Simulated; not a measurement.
# Nb2Pb3N6, PBEsol: a self-consistent calculation at fixed positions

Program: an electronic-structure code (development build), plane waves with its own PAW datasets. The cell is a known structure type with other elements put in, at an estimated volume. It was generated, and needn't be a real material.

## Input

Lengths are in Å, energies in eV and positions fractional. Keys for the starting density, mixing and convergence are left out.

```yaml
crystal:
  lattice:
    - [0.0, 4.086403, 0.0]
    - [4.086403, 0.0, 0.0]
    - [2.043201, 2.043201, -10.118109]
  atoms:
    - { symbol: Nb, position: [0.39895, 0.39895, 0.2021] }
    - { symbol: Nb, position: [0.60105, 0.60105, 0.7979] }
    - { symbol: Pb, position: [0.0, 0.0, 0.0] }
    - { symbol: Pb, position: [0.82019, 0.82019, 0.35962] }
    - { symbol: Pb, position: [0.17981, 0.17981, 0.64038] }
    - { symbol: "N", position: [0.3019, 0.3019, 0.3962] }
    - { symbol: "N", position: [0.6981, 0.6981, 0.6038] }
    - { symbol: "N", position: [0.9153, 0.4153, 0.1694] }
    - { symbol: "N", position: [0.4153, 0.9153, 0.1694] }
    - { symbol: "N", position: [0.0847, 0.5847, 0.8306] }
    - { symbol: "N", position: [0.5847, 0.0847, 0.8306] }
kpoints:
  mp_grid: { grid: [5, 5, 2], shift: [0.5, 0.5, 0.5] }
magnetization:
  spin_polarized: false
scf:
  occupations: { method: fermi_dirac }
  lower_state_search: "off"
hamiltonian:
  pseudopotentials: { kind: paw }
  xc: pbesol
basis:
  ecutwfc: 420
```

## Result

- Free energy: -46525.5905 eV per cell, -4229.5991 eV per atom (its zero depends on the PAW datasets)
- Energy extrapolated to zero smearing: -46525.4859 eV per cell
- Valence electrons: 98
- k-points at the start of the run: 15
- Spin: not polarised

Electrons near each atom are the smooth valence density's integral over a sphere (radii in Å: Nb 1.40, Pb 1.40, N 1.02). The spheres may overlap, only waves up to 11 Å⁻¹ are summed, and the values aren't ionic charges.

| Atom | Electrons |
|---|---|
| Nb 1 | 11.91 |
| Nb 2 | 11.91 |
| Pb 3 | 11.88 |
| Pb 4 | 11.86 |
| Pb 5 | 11.86 |
| N 6 | 4.67 |
| N 7 | 4.67 |
| N 8 | 4.80 |
| N 9 | 4.80 |
| N 10 | 4.80 |
| N 11 | 4.80 |

Long-wave Fourier components of the smooth valence density, as its integral over the cell times exp(-iG·r), in electrons:

| h k l | d, Å | Re | Im |
|---|---|---|---|
| 0 0 1 | 10.118 | 5.30 | 0.00 |
| 0 0 2 | 5.059 | -16.9 | 0.00 |
| 0 1 0 | 4.006 | 1.08 | 0.00 |
| 0 1 1 | 4.006 | 1.08 | 0.00 |
| 1 0 0 | 4.006 | 1.08 | 0.00 |
| 1 0 1 | 4.006 | 1.08 | 0.00 |
| 0 1 -1 | 3.495 | 3.50 | 0.00 |
| 1 0 -1 | 3.495 | 3.50 | 0.00 |
| 0 1 2 | 3.495 | 3.50 | 0.00 |
| 1 0 2 | 3.495 | 3.50 | 0.00 |
| 0 0 3 | 3.373 | -0.99 | 0.00 |
| 1 1 1 | 2.889 | 27.6 | 0.00 |
| 1 -1 0 | 2.889 | 27.6 | 0.00 |
| 0 1 -2 | 2.876 | 24.9 | 0.00 |

This state isn't known to be the ground state.
